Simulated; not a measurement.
# CoBr2, r2SCAN +U with spin-orbit coupling: a self-consistent calculation at fixed positions

Program: an electronic-structure code (development build), plane waves with its own PAW datasets. The cell is strained, with displaced atoms. It was generated, and needn't be a real material.

## Input

Lengths are in Å, energies in eV and positions fractional. Keys for the starting density, mixing and convergence are left out.

```yaml
crystal:
  lattice:
    - [1.856606, 3.131307, -0.012694]
    - [-1.803427, 3.100604, 0.03091]
    - [-0.072516, 0.01749, 5.966725]
  atoms:
    - { symbol: Co, position: [0.998521, 0.01271, 0.02967] }
    - { symbol: Br, position: [0.354089, 0.332036, 0.253813] }
    - { symbol: Br, position: [0.676651, 0.68982, 0.784472] }
kpoints:
  mp_grid: { grid: [6, 6, 3], shift: [0.5, 0.5, 0.0] }
magnetization:
  noncollinear: true
  spin_orbit: true
scf:
  occupations: { method: fermi_dirac, width: 0.0357 }
hamiltonian:
  pseudopotentials: { kind: paw_fr }
  xc: r2scan
  hubbard:
    projectors: all-electron-ortho-atomic
    sites: [{ species: Co, l: d, u_eff: 5.55 }]
basis:
  ecutwfc: 500
```

## Result

- Free energy: -10707.2205 eV per cell, -3569.0735 eV per atom (its zero depends on the PAW datasets)
- Energy extrapolated to zero smearing: -10707.2091 eV per cell
- Valence electrons: 31
- k-points at the start of the run: 54
- Spin: spinor wavefunctions, with every site's spin moment under 0.01 μB

Electrons near each atom are the smooth valence density's integral over a sphere (radii in Å: Co 1.39, Br 1.40). The spheres may overlap, only waves up to 11 Å⁻¹ are summed, and the values aren't ionic charges.

| Atom | Electrons |
|---|---|
| Co 1 | 16.39 |
| Br 2 | 6.18 |
| Br 3 | 6.15 |

Eigenvalues of the Hubbard occupation matrices (spin and orbital together):

- Co 1 3d: 0.15 0.15 0.71 0.71 0.99 0.99 0.99 0.99 0.99 0.99

Long-wave Fourier components of the smooth valence density, as the integral over the cell of the density times exp(-iG·r), in electrons:

| h k l | d, Å | Re | Im |
|---|---|---|---|
| 0 0 1 | 5.965 | 16.3 | -2.98 |
| 1 0 0 | 3.179 | 9.58 | 0.44 |
| 0 1 0 | 3.132 | 10.1 | -0.84 |
| 1 1 0 | 3.116 | 9.51 | -0.35 |
| 0 0 2 | 2.983 | 6.33 | -3.26 |
| 1 0 -1 | 2.826 | 15.9 | 2.47 |
| 0 1 1 | 2.800 | 7.08 | -2.31 |
| 1 0 1 | 2.785 | 7.57 | -1.16 |
| 1 1 1 | 2.769 | 15.3 | -4.13 |
| 1 1 -1 | 2.755 | 7.63 | 1.60 |
| 0 1 -1 | 2.746 | 16.0 | 1.49 |
| 1 0 -2 | 2.195 | 11.2 | 4.12 |
| 0 1 2 | 2.186 | 9.81 | -4.69 |
| 1 1 2 | 2.161 | 10.7 | -5.00 |

A later search on this cell and these settings reached a state 884 meV per atom lower, so the state above isn't the ground state.
